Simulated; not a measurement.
# Te4Au2Cl2, PBE: a self-consistent calculation at fixed positions

Program: an electronic-structure code (development build), plane waves with its own PAW datasets. The cell matches entry 1510090 of the Crystallography Open Database, at 0.986 times its volume per atom.

## Input

Lengths are in Å, energies in eV and positions fractional. Keys for the starting density, mixing and convergence are left out.

```yaml
crystal:
  lattice:
    - [4.001344, 0.0, 0.0]
    - [2.000672, -5.905964, 0.0]
    - [0.0, 0.0, -8.732287]
  atoms:
    - { symbol: Te, position: [0.61077, 0.77846, 0.94839] }
    - { symbol: Te, position: [0.38923, 0.22154, 0.44839] }
    - { symbol: Te, position: [0.38923, 0.22154, 0.05161] }
    - { symbol: Te, position: [0.61077, 0.77846, 0.55161] }
    - { symbol: Au, position: [0.08659, 0.82682, 0.75] }
    - { symbol: Au, position: [0.91341, 0.17318, 0.25] }
    - { symbol: Cl, position: [0.8391, 0.3218, 0.75] }
    - { symbol: Cl, position: [0.1609, 0.6782, 0.25] }
kpoints:
  mp_grid: { grid: [5, 3, 2], shift: [0.0, 0.5, 0.5] }
magnetization:
  spin_polarized: false
scf:
  occupations: { method: fermi_dirac }
  lower_state_search: "off"
hamiltonian:
  pseudopotentials: { kind: paw }
  xc: pbe
basis:
  ecutwfc: 420
```

## Result

- Free energy: -56379.4017 eV per cell, -7047.4252 eV per atom (its zero depends on the PAW datasets)
- Energy extrapolated to zero smearing: -56379.3955 eV per cell
- Valence electrons: 116
- k-points at the start of the run: 8
- Spin: not polarised

Electrons near each atom are the smooth valence density's integral over a sphere (radii in Å: Te 1.40, Au 1.40, Cl 1.28). The spheres may overlap, only waves up to 11 Å⁻¹ are summed, and the values aren't ionic charges.

| Atom | Electrons |
|---|---|
| Te 1 | 14.07 |
| Te 2 | 14.07 |
| Te 3 | 14.07 |
| Te 4 | 14.07 |
| Au 5 | 17.96 |
| Au 6 | 17.96 |
| Cl 7 | 6.15 |
| Cl 8 | 6.15 |

Long-wave Fourier components of the smooth valence density, as its integral over the cell times exp(-iG·r), in electrons:

| h k l | d, Å | Re | Im |
|---|---|---|---|
| 0 1 0 | 5.906 | 19.8 | 0.00 |
| 0 1 1 | 4.892 | -33.6 | 0.00 |
| 0 1 -1 | 4.892 | 33.6 | 0.00 |
| 0 0 2 | 4.366 | -1.90 | 0.00 |
| 1 0 0 | 3.790 | -5.47 | 0.00 |
| 1 1 0 | 3.790 | -5.47 | 0.00 |
| 0 1 2 | 3.511 | -2.50 | 0.00 |
| 0 1 -2 | 3.511 | -2.50 | 0.00 |
| 1 0 1 | 3.477 | -2.03 | 0.00 |
| 1 0 -1 | 3.477 | 2.03 | 0.00 |
| 1 1 1 | 3.477 | 2.03 | 0.00 |
| 1 1 -1 | 3.477 | -2.03 | 0.00 |
| 0 2 0 | 2.953 | -52.0 | 0.00 |
| 1 0 2 | 2.862 | -44.5 | 0.00 |

This state isn't known to be the ground state.
